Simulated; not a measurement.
# Si4Ir4Nd2, a composed functional: a self-consistent calculation at fixed positions

Program: an electronic-structure code (development build), plane waves with its own PAW datasets. The cell matches entry 1539467 of the Crystallography Open Database, at 1.032 times its volume per atom.

## Input

Lengths are in Å, energies in eV and positions fractional. Keys for the starting density, mixing and convergence are left out.

```yaml
crystal:
  lattice:
    - [0.0, 0.0, 10.2045103]
    - [4.12142151, 0.0, 0.0]
    - [0.0, 4.12142151, 0.0]
  atoms:
    - { symbol: Si, position: [0.375, 0.0, 0.0] }
    - { symbol: Si, position: [0.875, 0.5, 0.5] }
    - { symbol: Si, position: [0.125, 0.5, 0.5] }
    - { symbol: Si, position: [0.625, 0.0, 0.0] }
    - { symbol: Ir, position: [0.25, 0.0, 0.5] }
    - { symbol: Ir, position: [0.75, 0.5, 0.0] }
    - { symbol: Ir, position: [0.25, 0.5, 0.0] }
    - { symbol: Ir, position: [0.75, 0.0, 0.5] }
    - { symbol: Nd, position: [0.0, 0.0, 0.0] }
    - { symbol: Nd, position: [0.5, 0.5, 0.5] }
kpoints:
  mp_grid: { grid: [2, 5, 5], shift: [0.0, 0.0, 0.0] }
magnetization:
  spin_polarized: true
scf:
  occupations: { method: fermi_dirac, width: 0.028 }
hamiltonian:
  pseudopotentials: { kind: paw }
  xc:
    exchange: { pbe: { weight: 1.0, kappa: 0.629, mu: 0.1824 } }
    correlation: pbe
basis:
  ecutwfc: 420
```

## Result

- Free energy: -64589.2715 eV per cell, -6458.9271 eV per atom (its zero depends on the PAW datasets)
- Energy extrapolated to zero smearing: -64589.2669 eV per cell
- Valence electrons: 112
- k-points at the start of the run: 26 (the crystal's symmetry wasn't imposed)
- Spin: collinear
- Total spin moment of the cell: about 6.8 μB

Electrons near each atom are the smooth valence density's integral over a sphere (radii in Å: Si 1.40, Ir 1.40, Nd 1.40). The spheres may overlap, only waves up to 11 Å⁻¹ are summed, and the values aren't ionic charges. The spin moments are the program's own, from other spheres that don't overlap.

| Atom | Electrons | Spin moment, μB |
|---|---|---|
| Si 1 | 3.91 | 0.00 |
| Si 2 | 3.91 | 0.00 |
| Si 3 | 3.91 | 0.00 |
| Si 4 | 3.91 | 0.00 |
| Ir 5 | 16.19 | 0.00 |
| Ir 6 | 16.19 | 0.00 |
| Ir 7 | 16.19 | 0.00 |
| Ir 8 | 16.19 | 0.00 |
| Nd 9 | 11.57 | 3.24 |
| Nd 10 | 11.57 | 3.24 |

Long-wave Fourier components of the smooth valence density, as its integral over the cell times exp(-iG·r), in electrons:

| h k l | d, Å | Re | Im |
|---|---|---|---|
| 2 0 0 | 5.102 | -35.1 | 0.00 |
| 1 0 1 | 3.821 | 11.9 | 0.00 |
| 1 0 -1 | 3.821 | 11.9 | 0.00 |
| 1 1 0 | 3.821 | 11.9 | 0.00 |
| 1 -1 0 | 3.821 | 11.9 | 0.00 |
| 0 1 1 | 2.914 | -22.2 | 0.00 |
| 0 1 -1 | 2.914 | -22.2 | 0.00 |
| 3 0 1 | 2.623 | 12.8 | 0.00 |
| 3 0 -1 | 2.623 | 12.8 | 0.00 |
| 3 1 0 | 2.623 | 12.8 | 0.00 |
| 3 -1 0 | 2.623 | 12.8 | 0.00 |
| 4 0 0 | 2.551 | 40.6 | 0.00 |
| 2 1 1 | 2.531 | 42.9 | 0.00 |
| 2 1 -1 | 2.531 | 42.9 | 0.00 |

This state isn't known to be the ground state. An open f shell has many self-consistent states, and a run often ends in a higher one.
